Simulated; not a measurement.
# Ga4Ca2Al4, r2SCAN: a self-consistent calculation at fixed positions

Program: an electronic-structure code (development build), plane waves with its own PAW datasets. The cell is a slab in vacuum. It was generated, and needn't be a real material.

## Input

Lengths are in Å, energies in eV and positions fractional. Keys for the starting density, mixing and convergence are left out.

```yaml
crystal:
  lattice:
    - [4.319597, 0.0, 0.0]
    - [2.24872, 8.357631, 0.0]
    - [0.0, 0.0, 22.08500179]
  atoms:
    - { symbol: Ga, position: [0.531245, 0.962227, 0.47065404] }
    - { symbol: Ga, position: [0.763883, 0.578399, 0.58488563] }
    - { symbol: Ga, position: [0.569653, 0.782552, 0.38487658] }
    - { symbol: Ga, position: [0.804148, 0.390994, 0.50140634] }
    - { symbol: Ca, position: [0.125695, 0.651509, 0.4684172] }
    - { symbol: Ca, position: [0.400999, 0.285821, 0.61512342] }
    - { symbol: Al, position: [0.820113, 0.430999, 0.39247735] }
    - { symbol: Al, position: [0.911644, 0.062787, 0.5254481] }
    - { symbol: Al, position: [0.377029, 0.253983, 0.46473753] }
    - { symbol: Al, position: [0.584777, 0.86518, 0.57116888] }
kpoints:
  mp_grid: { grid: [4, 2, 1], shift: [0.0, 0.5, 0.0] }
magnetization:
  spin_polarized: false
scf:
  occupations: { method: fermi_dirac }
  lower_state_search: "off"
hamiltonian:
  pseudopotentials: { kind: paw }
  xc: r2scan
efield:
  axis: 3
  dipole_correction: true
  amplitude: 0.249
basis:
  ecutwfc: 500
```

## Result

- Free energy: -20962.6031 eV per cell, -2096.2603 eV per atom (its zero depends on the PAW datasets)
- Energy extrapolated to zero smearing: -20962.4934 eV per cell
- Valence electrons: 84
- k-points at the start of the run: 4
- Spin: not polarised

Electrons near each atom are the smooth valence density's integral over a sphere (radii in Å: Ga 1.40, Ca 1.40, Al 1.40). The spheres may overlap, only waves up to 11 Å⁻¹ are summed, and the values aren't ionic charges.

| Atom | Electrons |
|---|---|
| Ga 1 | 12.40 |
| Ga 2 | 11.99 |
| Ga 3 | 11.79 |
| Ga 4 | 12.32 |
| Ca 5 | 8.44 |
| Ca 6 | 8.29 |
| Al 7 | 1.82 |
| Al 8 | 2.00 |
| Al 9 | 2.09 |
| Al 10 | 2.03 |

Long-wave Fourier components of the smooth valence density, as its integral over the cell times exp(-iG·r), in electrons:

| h k l | d, Å | Re | Im |
|---|---|---|---|
| 0 0 1 | 22.085 | -74.0 | -0.52 |
| 0 0 2 | 11.043 | 49.1 | 0.94 |
| 0 1 0 | 8.358 | -11.5 | 9.16 |
| 0 1 1 | 7.817 | 20.6 | -14.6 |
| 0 1 -1 | 7.817 | -0.84 | -0.02 |
| 0 0 3 | 7.362 | -21.0 | -1.60 |
| 0 1 2 | 6.664 | -21.4 | 14.8 |
| 0 1 -2 | 6.664 | 10.0 | -9.76 |
| 0 1 3 | 5.524 | 13.5 | -10.2 |
| 0 1 -3 | 5.524 | -12.0 | 16.9 |
| 0 0 4 | 5.521 | 1.23 | 3.24 |
| 0 1 4 | 4.607 | -1.34 | 3.09 |
| 0 1 -4 | 4.607 | 7.38 | -19.2 |
| 0 0 5 | 4.417 | 5.03 | -6.40 |

This state isn't known to be the ground state.
